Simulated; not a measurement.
# Li2I2Sn2, a composed functional: a self-consistent calculation at fixed positions

Program: an electronic-structure code (development build), plane waves with its own PAW datasets. The cell is a known structure type with other elements put in, at an estimated volume. It was generated, and needn't be a real material.

## Input

Lengths are in Å, energies in eV and positions fractional. Keys for the starting density, mixing and convergence are left out.

```yaml
crystal:
  lattice:
    - [2.655818, 4.600009, 0.0]
    - [-2.655818, 4.600009, 0.0]
    - [0.0, 0.0, 6.865278]
  atoms:
    - { symbol: Li, position: [0.0, 0.0, 0.0] }
    - { symbol: Li, position: [0.0, 0.0, 0.5] }
    - { symbol: I, position: [0.3333, 0.3334, 0.25] }
    - { symbol: I, position: [0.6666, 0.6667, 0.75] }
    - { symbol: Sn, position: [0.6667, 0.6666, 0.25] }
    - { symbol: Sn, position: [0.3334, 0.3333, 0.75] }
kpoints:
  mp_grid: { grid: [4, 4, 3], shift: [0.0, 0.0, 0.5] }
magnetization:
  spin_polarized: false
scf:
  occupations: { method: cold, width: 0.2626 }
  lower_state_search: "off"
hamiltonian:
  pseudopotentials: { kind: paw }
  xc:
    exchange: { pbe: { weight: 1.0, kappa: 1.088, mu: 0.1396 } }
    correlation: lda
basis:
  ecutwfc: 420
```

## Result

- Free energy: -27438.9338 eV per cell, -4573.1556 eV per atom (its zero depends on the PAW datasets)
- Energy extrapolated to zero smearing: -27438.9097 eV per cell
- Valence electrons: 68
- k-points at the start of the run: 14
- Spin: not polarised

Electrons near each atom are the smooth valence density's integral over a sphere (radii in Å: Li 1.40, I 1.40, Sn 1.40). The spheres may overlap, only waves up to 11 Å⁻¹ are summed, and the values aren't ionic charges.

| Atom | Electrons |
|---|---|
| Li 1 | 2.32 |
| Li 2 | 2.32 |
| I 3 | 15.09 |
| I 4 | 15.09 |
| Sn 5 | 12.17 |
| Sn 6 | 12.17 |

Long-wave Fourier components of the smooth valence density, as its integral over the cell times exp(-iG·r), in electrons:

| h k l | d, Å | Re | Im |
|---|---|---|---|
| 0 1 0 | 4.600 | -19.7 | 0.00 |
| 1 0 0 | 4.600 | -19.7 | 0.00 |
| 1 1 0 | 4.600 | -19.7 | 0.00 |
| 0 1 1 | 3.821 | -4.01 | 0.01 |
| 0 1 -1 | 3.821 | 4.01 | -0.01 |
| 1 0 1 | 3.821 | -4.01 | -0.01 |
| 1 0 -1 | 3.821 | 4.01 | 0.01 |
| 1 1 1 | 3.821 | 4.01 | 0.00 |
| 1 1 -1 | 3.821 | -4.01 | 0.00 |
| 0 0 2 | 3.433 | -36.9 | 0.00 |
| 0 1 2 | 2.751 | 20.2 | 0.00 |
| 0 1 -2 | 2.751 | 20.2 | 0.00 |
| 1 0 2 | 2.751 | 20.2 | 0.00 |
| 1 0 -2 | 2.751 | 20.2 | 0.00 |

This state isn't known to be the ground state.
